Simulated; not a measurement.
# Sb4Cd4Ag4P, LDA: a self-consistent calculation at fixed positions

Program: an electronic-structure code (development build), plane waves with its own PAW datasets. The cell is a crystal's, with a point defect. It was generated, and needn't be a real material.

## Input

Lengths are in Å, energies in eV and positions fractional. Keys for the starting density, mixing and convergence are left out.

```yaml
crystal:
  lattice:
    - [-6.356848, -0.020127, 0.168323]
    - [-0.168323, -0.018536, 6.203258]
    - [3.11439, 6.477602, 2.998931]
  atoms:
    - { symbol: Sb, position: [0.014864, 0.00044, 0.003448] }
    - { symbol: Sb, position: [0.475091, 0.464799, 0.034206] }
    - { symbol: Sb, position: [0.779695, 0.747579, 0.504639] }
    - { symbol: Sb, position: [0.212509, 0.293558, 0.483571] }
    - { symbol: Cd, position: [0.72964, 0.256831, 0.53865] }
    - { symbol: Cd, position: [0.225473, 0.747484, 0.508382] }
    - { symbol: Cd, position: [0.992297, 0.497017, 0.995462] }
    - { symbol: Cd, position: [0.518163, 0.974615, 0.052946] }
    - { symbol: Ag, position: [0.855379, 0.101295, 0.235268] }
    - { symbol: Ag, position: [0.42028, 0.590767, 0.285817] }
    - { symbol: Ag, position: [0.64402, 0.926808, 0.748545] }
    - { symbol: Ag, position: [0.129779, 0.342884, 0.77121] }
    - { symbol: P, position: [0.839236, 0.618964, 0.256772] }
kpoints:
  mp_grid: { grid: [3, 3, 3], shift: [0.5, 0.5, 0.5] }
magnetization:
  spin_polarized: false
scf:
  occupations: { method: fermi_dirac }
  lower_state_search: "off"
hamiltonian:
  pseudopotentials: { kind: paw }
  xc: lda
total_charge: -1
basis:
  ecutwfc: 420
```

## Result

- Free energy: -88351.8707 eV per cell, -6796.2977 eV per atom (its zero depends on the PAW datasets)
- Energy extrapolated to zero smearing: -88351.8040 eV per cell
- Valence electrons: 222
- k-points at the start of the run: 14
- Spin: not polarised

Electrons near each atom are the smooth valence density's integral over a sphere (radii in Å: Sb 1.40, Cd 1.40, Ag 1.40, P 1.39). The spheres may overlap, only waves up to 11 Å⁻¹ are summed, and the values aren't ionic charges.

| Atom | Electrons |
|---|---|
| Sb 1 | 13.36 |
| Sb 2 | 13.36 |
| Sb 3 | 13.43 |
| Sb 4 | 13.35 |
| Cd 5 | 19.24 |
| Cd 6 | 18.93 |
| Cd 7 | 18.92 |
| Cd 8 | 19.18 |
| Ag 9 | 18.55 |
| Ag 10 | 18.63 |
| Ag 11 | 18.40 |
| Ag 12 | 18.55 |
| P 13 | 4.85 |

Long-wave Fourier components of the smooth valence density, as its integral over the cell times exp(-iG·r), in electrons:

| h k l | d, Å | Re | Im |
|---|---|---|---|
| 0 0 1 | 6.477 | -0.96 | -7.77 |
| 1 0 -1 | 5.715 | -1.27 | -10.0 |
| 1 0 0 | 5.688 | 4.66 | 9.25 |
| 0 1 0 | 5.602 | -2.12 | -4.73 |
| 0 1 1 | 5.578 | 16.9 | -1.16 |
| 1 1 0 | 4.559 | -2.92 | 14.3 |
| 1 -1 -1 | 4.321 | 2.63 | 15.2 |
| 1 1 -1 | 3.743 | -21.1 | 40.3 |
| 1 1 1 | 3.713 | -23.8 | -49.5 |
| 1 -1 -2 | 3.595 | -17.0 | -66.9 |
| 1 -1 0 | 3.594 | -11.9 | 52.0 |
| 1 0 -2 | 3.581 | -6.32 | -20.3 |
| 1 0 1 | 3.561 | 3.13 | 10.7 |
| 0 1 -1 | 3.552 | -2.11 | -8.95 |

This state isn't known to be the ground state.
